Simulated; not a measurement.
# CCl4, B3LYP: a self-consistent calculation at fixed positions

Program: an electronic-structure code (development build), plane waves with its own PAW datasets. The system is an isolated atom, molecule or cluster in a periodic box.

## Input

Lengths are in Å, energies in eV and positions fractional. Keys for the starting density, mixing and convergence are left out.

```yaml
crystal:
  lattice:
    - [10.786254, 0.0, 0.0]
    - [0.0, 10.497392, 0.0]
    - [0.0, 0.0, 10.463268]
  atoms:
    - { symbol: C, position: [0.51947991, 0.530664302, 0.461863919] }
    - { symbol: Cl, position: [0.633311001, 0.623220666, 0.378008138] }
    - { symbol: Cl, position: [0.50612664, 0.376779334, 0.398042345] }
    - { symbol: Cl, position: [0.557480115, 0.521209328, 0.621991862] }
    - { symbol: Cl, position: [0.366688999, 0.60995118, 0.437636521] }
kpoints:
  mp_grid: { grid: [1, 1, 1], shift: [0, 0, 0] }
magnetization:
  spin_polarized: false
scf:
  occupations: { method: fermi_dirac }
hamiltonian:
  pseudopotentials: { kind: paw }
  xc: b3lyp
basis:
  ecutwfc: 420
```

## Result

- Free energy: -4592.1718 eV per cell, -918.4344 eV per atom (its zero depends on the PAW datasets)
- Valence electrons: 32
- k-points at the start of the run: 1
- Spin: not polarised

Electrons near each atom are the smooth valence density's integral over a sphere (radii in Å: C 1.06, Cl 1.28). The spheres may overlap, only waves up to 11 Å⁻¹ are summed, and the values aren't ionic charges.

| Atom | Electrons |
|---|---|
| C 1 | 4.12 |
| Cl 2 | 6.30 |
| Cl 3 | 6.35 |
| Cl 4 | 6.38 |
| Cl 5 | 6.24 |

Long-wave Fourier components of the smooth valence density, as its integral over the cell times exp(-iG·r), in electrons:

| h k l | d, Å | Re | Im |
|---|---|---|---|
| 1 0 0 | 10.786 | -25.4 | 3.01 |
| 0 1 0 | 10.497 | -24.7 | 5.80 |
| 0 0 1 | 10.463 | -24.5 | -7.34 |
| 1 1 0 | 7.523 | 19.4 | -5.21 |
| 1 -1 0 | 7.523 | 20.3 | 0.24 |
| 1 0 1 | 7.510 | 19.6 | 3.76 |
| 1 0 -1 | 7.510 | 19.3 | -6.28 |
| 0 1 1 | 7.411 | 20.5 | -0.39 |
| 0 1 -1 | 7.411 | 17.5 | -8.72 |
| 1 1 1 | 6.108 | -15.2 | 1.42 |
| 1 1 -1 | 6.108 | -15.7 | 5.19 |
| 1 -1 1 | 6.108 | -14.6 | -4.46 |
| 1 -1 -1 | 6.108 | -15.5 | 2.38 |
| 2 0 0 | 5.393 | 11.6 | -4.81 |

This state isn't known to be the ground state.
